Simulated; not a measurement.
# S8Rb2Sc4Cu2, a composed functional: a self-consistent calculation at fixed positions

Program: an electronic-structure code (development build), plane waves with its own PAW datasets. The cell is a known structure type with other elements put in, at an estimated volume. It was generated, and needn't be a real material.

## Input

Lengths are in Å, energies in eV and positions fractional. Keys for the starting density, mixing and convergence are left out.

```yaml
crystal:
  lattice:
    - [3.935183, 0.0, 0.0]
    - [1.967592, -6.73563, 0.0]
    - [0.0, 0.0, -13.480914]
  atoms:
    - { symbol: S, position: [0.0, 0.0, 0.0] }
    - { symbol: S, position: [0.0, 0.0, 0.5] }
    - { symbol: Rb, position: [0.10667, 0.78666, 0.75] }
    - { symbol: Rb, position: [0.89333, 0.21334, 0.25] }
    - { symbol: Sc, position: [0.3658, 0.2684, 0.93859] }
    - { symbol: Sc, position: [0.6342, 0.7316, 0.43859] }
    - { symbol: Sc, position: [0.6342, 0.7316, 0.06141] }
    - { symbol: Sc, position: [0.3658, 0.2684, 0.56141] }
    - { symbol: S, position: [0.26115, 0.4777, 0.38859] }
    - { symbol: S, position: [0.73885, 0.5223, 0.88859] }
    - { symbol: S, position: [0.73885, 0.5223, 0.61141] }
    - { symbol: S, position: [0.26115, 0.4777, 0.11141] }
    - { symbol: S, position: [0.4255, 0.149, 0.75] }
    - { symbol: S, position: [0.5745, 0.851, 0.25] }
    - { symbol: Cu, position: [0.83517, 0.32966, 0.75] }
    - { symbol: Cu, position: [0.16483, 0.67034, 0.25] }
kpoints:
  mp_grid: { grid: [5, 3, 2], shift: [0.0, 0.5, 0.5] }
magnetization:
  spin_polarized: false
scf:
  occupations: { method: gaussian, width: 0.257 }
  lower_state_search: "off"
hamiltonian:
  pseudopotentials: { kind: paw }
  xc: { exchange: rpw86, correlation: lyp }
basis:
  ecutwfc: 420
```

## Result

- Free energy: -35906.1827 eV per cell, -2244.1364 eV per atom (its zero depends on the PAW datasets)
- Energy extrapolated to zero smearing: -35906.1781 eV per cell
- Valence electrons: 148
- k-points at the start of the run: 8
- Spin: not polarised

Electrons near each atom are the smooth valence density's integral over a sphere (radii in Å: S 1.32, Rb 1.40, Sc 1.40, Cu 1.40). The spheres may overlap, only waves up to 11 Å⁻¹ are summed, and the values aren't ionic charges.

| Atom | Electrons |
|---|---|
| S 1 | 5.32 |
| S 2 | 5.32 |
| Rb 3 | 7.50 |
| Rb 4 | 7.50 |
| Sc 5 | 9.36 |
| Sc 6 | 9.36 |
| Sc 7 | 9.36 |
| Sc 8 | 9.36 |
| S 9 | 5.45 |
| S 10 | 5.45 |
| S 11 | 5.45 |
| S 12 | 5.45 |
| S 13 | 5.48 |
| S 14 | 5.48 |
| Cu 15 | 18.84 |
| Cu 16 | 18.84 |

Long-wave Fourier components of the smooth valence density, as its integral over the cell times exp(-iG·r), in electrons:

| h k l | d, Å | Re | Im |
|---|---|---|---|
| 0 0 2 | 6.740 | -20.0 | 0.00 |
| 0 1 0 | 6.736 | -22.1 | 0.00 |
| 0 1 1 | 6.025 | 36.8 | 0.00 |
| 0 1 -1 | 6.025 | -36.8 | 0.00 |
| 0 1 2 | 4.764 | 11.0 | 0.00 |
| 0 1 -2 | 4.764 | 11.0 | 0.00 |
| 1 0 0 | 3.777 | 4.84 | 0.00 |
| 1 1 0 | 3.777 | 4.84 | 0.00 |
| 0 1 3 | 3.738 | 1.51 | 0.00 |
| 0 1 -3 | 3.738 | -1.51 | 0.00 |
| 1 0 1 | 3.637 | -18.4 | 0.00 |
| 1 0 -1 | 3.637 | 18.4 | 0.00 |
| 1 1 1 | 3.637 | 18.4 | 0.00 |
| 1 1 -1 | 3.637 | -18.4 | 0.00 |

This state isn't known to be the ground state.
